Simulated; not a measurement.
# S6Mn2, r2SCAN with spin-orbit coupling: a self-consistent calculation at fixed positions

Program: an electronic-structure code (development build), plane waves with its own PAW datasets. The cell is a known structure type with other elements put in, then strained and with its atoms displaced. It was generated, and needn't be a real material.

## Input

Lengths are in Å, energies in eV and positions fractional. Keys for the starting density, mixing and convergence are left out.

```yaml
crystal:
  lattice:
    - [1.610399, 2.808293, 0.006253]
    - [-1.611994, 2.809214, 0.011428]
    - [-0.024168, 0.047666, 15.085981]
  atoms:
    - { symbol: S, position: [0.982487, 0.00694, 0.159313] }
    - { symbol: S, position: [0.999764, 0.983298, 0.650621] }
    - { symbol: S, position: [0.976008, 0.994282, 0.337599] }
    - { symbol: S, position: [0.994276, 0.992304, 0.849126] }
    - { symbol: S, position: [0.983642, 0.012805, 0.497724] }
    - { symbol: S, position: [0.977786, 0.995433, 0.005559] }
    - { symbol: Mn, position: [0.320198, 0.347601, 0.250878], spin: 4.5, spin_axis: [-0.0016, 0.00316, 0.99999] }
    - { symbol: Mn, position: [0.709292, 0.617602, 0.750154], spin: 4.5, spin_axis: [-0.0016, 0.00316, 0.99999] }
kpoints:
  mp_grid: { grid: [6, 6, 2], shift: [0.0, 0.0, 0.5] }
magnetization:
  noncollinear: true
  spin_orbit: true
scf:
  occupations: { method: fermi_dirac }
hamiltonian:
  pseudopotentials: { kind: paw_fr }
  xc: r2scan
basis:
  ecutwfc: 500
```

## Result

- Free energy: -13239.4803 eV per cell, -1654.9350 eV per atom (its zero depends on the PAW datasets)
- Energy extrapolated to zero smearing: -13239.3995 eV per cell
- Valence electrons: 66
- k-points at the start of the run: 72
- Spin: spinor wavefunctions
- Total spin moment of the cell: about (0.0, 0.0, 6.4) μB

Electrons near each atom are the smooth valence density's integral over a sphere (radii in Å: S 1.32, Mn 1.40). The spheres may overlap, only waves up to 11 Å⁻¹ are summed, and the values aren't ionic charges. The spin moments are the program's own, under a smooth weight round each atom that overlaps its neighbours', so an atom can show some of a neighbour's spin and they needn't add up to the total.

| Atom | Electrons | Spin moment (x, y, z), μB |
|---|---|---|
| S 1 | 5.51 | 0.00, 0.00, 0.05 |
| S 2 | 5.43 | 0.00, 0.00, 0.03 |
| S 3 | 5.53 | 0.00, 0.00, 0.04 |
| S 4 | 5.42 | 0.00, 0.00, 0.01 |
| S 5 | 5.03 | 0.00, 0.00, -0.06 |
| S 6 | 5.05 | 0.00, 0.00, -0.07 |
| Mn 7 | 15.01 | 0.00, 0.01, 2.81 |
| Mn 8 | 14.59 | -0.01, 0.01, 3.39 |

Long-wave Fourier components of the smooth valence density, as its integral over the cell times exp(-iG·r), in electrons:

| h k l | d, Å | Re | Im |
|---|---|---|---|
| 0 0 1 | 15.086 | 0.02 | -0.69 |
| 0 0 2 | 7.543 | -25.2 | -0.13 |
| 0 0 3 | 5.029 | 0.17 | 1.04 |
| 0 0 4 | 3.771 | 20.4 | -0.79 |
| 0 0 5 | 3.017 | -0.49 | -1.10 |
| 1 1 0 | 2.809 | 3.81 | 1.28 |
| 0 1 0 | 2.796 | 0.24 | -1.24 |
| 1 0 0 | 2.795 | 6.50 | 1.80 |
| 1 1 1 | 2.764 | 17.5 | 0.15 |
| 1 1 -1 | 2.758 | -17.4 | 0.01 |
| 0 1 1 | 2.752 | -14.9 | -1.74 |
| 1 0 1 | 2.748 | -17.9 | 1.64 |
| 1 0 -1 | 2.748 | 18.0 | -1.37 |
| 0 1 -1 | 2.746 | 15.0 | 1.96 |

This state isn't known to be the ground state.
